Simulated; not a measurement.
# Ti2F8, PBE with on-site exact exchange: a self-consistent calculation at fixed positions

Program: an electronic-structure code (development build), plane waves with its own PAW datasets. The cell is a known structure type with other elements put in, at an estimated volume. It was generated, and needn't be a real material.

## Input

Lengths are in Å, energies in eV and positions fractional. Keys for the starting density, mixing and convergence are left out.

```yaml
crystal:
  lattice:
    - [0.0, 7.6915381, 0.0]
    - [3.84576905, 0.0, 0.0]
    - [1.92288402, 1.92288402, -3.76505457]
  atoms:
    - { symbol: Ti, position: [0.0, 0.0, 0.0] }
    - { symbol: Ti, position: [0.5, 0.0, 0.0] }
    - { symbol: F, position: [0.1185, 0.237, 0.526] }
    - { symbol: F, position: [0.6185, 0.237, 0.526] }
    - { symbol: F, position: [0.3815, 0.763, 0.474] }
    - { symbol: F, position: [0.8815, 0.763, 0.474] }
    - { symbol: F, position: [0.25, 0.0, 0.0] }
    - { symbol: F, position: [0.75, 0.0, 0.0] }
    - { symbol: F, position: [0.0, 0.5, 0.0] }
    - { symbol: F, position: [0.5, 0.5, 0.0] }
kpoints:
  mp_grid: { grid: [3, 5, 5], shift: [0.0, 0.0, 0.0] }
magnetization:
  spin_polarized: false
scf:
  occupations: { method: gaussian, width: 0.2873 }
hamiltonian:
  pseudopotentials: { kind: paw }
  xc: pbe
  hubbard:
    projectors: all-electron-ortho-atomic
    sites: [{ species: Ti, l: d, exx: { coeff: 0.18 } }]
basis:
  ecutwfc: 420
```

## Result

- Free energy: -11472.2921 eV per cell, -1147.2292 eV per atom (its zero depends on the PAW datasets)
- Energy extrapolated to zero smearing: -11472.2921 eV per cell
- Valence electrons: 80
- k-points at the start of the run: 24
- Spin: not polarised

Electrons near each atom are the smooth valence density's integral over a sphere (radii in Å: Ti 1.40, F 0.96). The spheres may overlap, only waves up to 11 Å⁻¹ are summed, and the values aren't ionic charges.

| Atom | Electrons |
|---|---|
| Ti 1 | 12.34 |
| Ti 2 | 12.34 |
| F 3 | 6.73 |
| F 4 | 6.73 |
| F 5 | 6.73 |
| F 6 | 6.73 |
| F 7 | 6.78 |
| F 8 | 6.78 |
| F 9 | 6.78 |
| F 10 | 6.78 |

Eigenvalues of the Hubbard occupation matrices (for one spin):

- Ti 1 3d: 0.11 0.18 0.18 0.20 0.28
- Ti 2 3d: 0.11 0.18 0.18 0.20 0.28

Long-wave Fourier components of the smooth valence density, as the integral over the cell of the density times exp(-iG·r), in electrons:

| h k l | d, Å | Re | Im |
|---|---|---|---|
| 0 0 1 | 3.765 | 16.2 | 0.00 |
| 2 0 0 | 3.425 | 17.3 | 0.00 |
| 0 1 0 | 3.425 | 17.3 | 0.00 |
| 0 1 1 | 3.425 | 17.3 | 0.00 |
| 2 0 1 | 3.425 | 17.3 | 0.00 |
| 2 1 1 | 2.719 | 13.1 | 0.00 |
| 2 -1 0 | 2.719 | 13.1 | 0.00 |
| 2 -1 -1 | 2.204 | -24.3 | 0.00 |
| 2 1 0 | 2.204 | -24.3 | 0.00 |
| 2 1 2 | 2.204 | -24.3 | 0.00 |
| 2 -1 1 | 2.204 | -24.3 | 0.00 |
| 2 0 -1 | 2.102 | 5.73 | 0.00 |
| 0 1 2 | 2.102 | 5.73 | 0.00 |
| 0 1 -1 | 2.102 | 5.73 | 0.00 |

This state isn't known to be the ground state.
